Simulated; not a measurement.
# V2Cl2O2, PBE +U: a self-consistent calculation at fixed positions

Program: an electronic-structure code (development build), plane waves with its own PAW datasets. The cell is strained, with displaced atoms. It was generated, and needn't be a real material.

## Input

Lengths are in Å, energies in eV and positions fractional. Keys for the starting density, mixing and convergence are left out.

```yaml
crystal:
  lattice:
    - [3.74086, 0.010916, -0.025321]
    - [0.00953, 3.262715, -0.01058]
    - [-0.052987, -0.025361, 7.836318]
  atoms:
    - { symbol: V, position: [0.015173, 0.502502, 0.134585] }
    - { symbol: V, position: [0.483257, 0.011027, 0.902905] }
    - { symbol: Cl, position: [0.01756, 0.007256, 0.348803] }
    - { symbol: Cl, position: [0.44678, 0.479157, 0.676527] }
    - { symbol: O, position: [0.016504, 0.982059, 0.956403] }
    - { symbol: O, position: [0.526961, 0.493908, 0.042425] }
kpoints:
  mp_grid: { grid: [5, 6, 3], shift: [0.5, 0.0, 0.5] }
magnetization:
  spin_polarized: true
scf:
  occupations: { method: fermi_dirac }
hamiltonian:
  pseudopotentials: { kind: paw }
  xc: pbe
  hubbard:
    projectors: all-electron-ortho-atomic
    sites: [{ species: V, l: d, u_eff: 3.29 }]
basis:
  ecutwfc: 420
```

## Result

- Free energy: -9119.9596 eV per cell, -1519.9933 eV per atom (its zero depends on the PAW datasets)
- Energy extrapolated to zero smearing: -9119.9567 eV per cell
- Valence electrons: 52
- k-points at the start of the run: 46
- Spin: collinear
- Total spin moment of the cell: about 4.0 μB

Electrons near each atom are the smooth valence density's integral over a sphere (radii in Å: V 1.40, Cl 1.28, O 0.95). The spheres may overlap, only waves up to 11 Å⁻¹ are summed, and the values aren't ionic charges. The spin moments are the program's own, from other spheres that don't overlap.

| Atom | Electrons | Spin moment, μB |
|---|---|---|
| V 1 | 12.43 | 1.56 |
| V 2 | 13.01 | 1.39 |
| Cl 3 | 6.30 | -0.01 |
| Cl 4 | 6.29 | -0.01 |
| O 5 | 5.82 | -0.01 |
| O 6 | 5.84 | -0.02 |

Long-wave Fourier components of the smooth valence density, as its integral over the cell times exp(-iG·r), in electrons:

| h k l | d, Å | Re | Im |
|---|---|---|---|
| 0 0 1 | 7.836 | 22.2 | -1.44 |
| 0 0 2 | 3.918 | 6.54 | 0.20 |
| 1 0 0 | 3.741 | 0.27 | -3.53 |
| 1 0 -1 | 3.393 | -3.08 | 15.8 |
| 1 0 1 | 3.358 | -0.85 | -16.0 |
| 0 1 0 | 3.263 | -0.01 | -0.82 |
| 0 1 -1 | 3.019 | 0.23 | -6.89 |
| 0 1 1 | 3.005 | 1.31 | 7.36 |
| 1 0 -2 | 2.724 | -3.05 | 6.29 |
| 1 0 2 | 2.687 | -2.66 | -4.73 |
| 0 0 3 | 2.612 | 3.08 | 1.72 |
| 0 1 -2 | 2.515 | 3.85 | -22.0 |
| 0 1 2 | 2.499 | 4.07 | 22.5 |
| 1 1 0 | 2.466 | -1.69 | 0.77 |

This state isn't known to be the ground state.
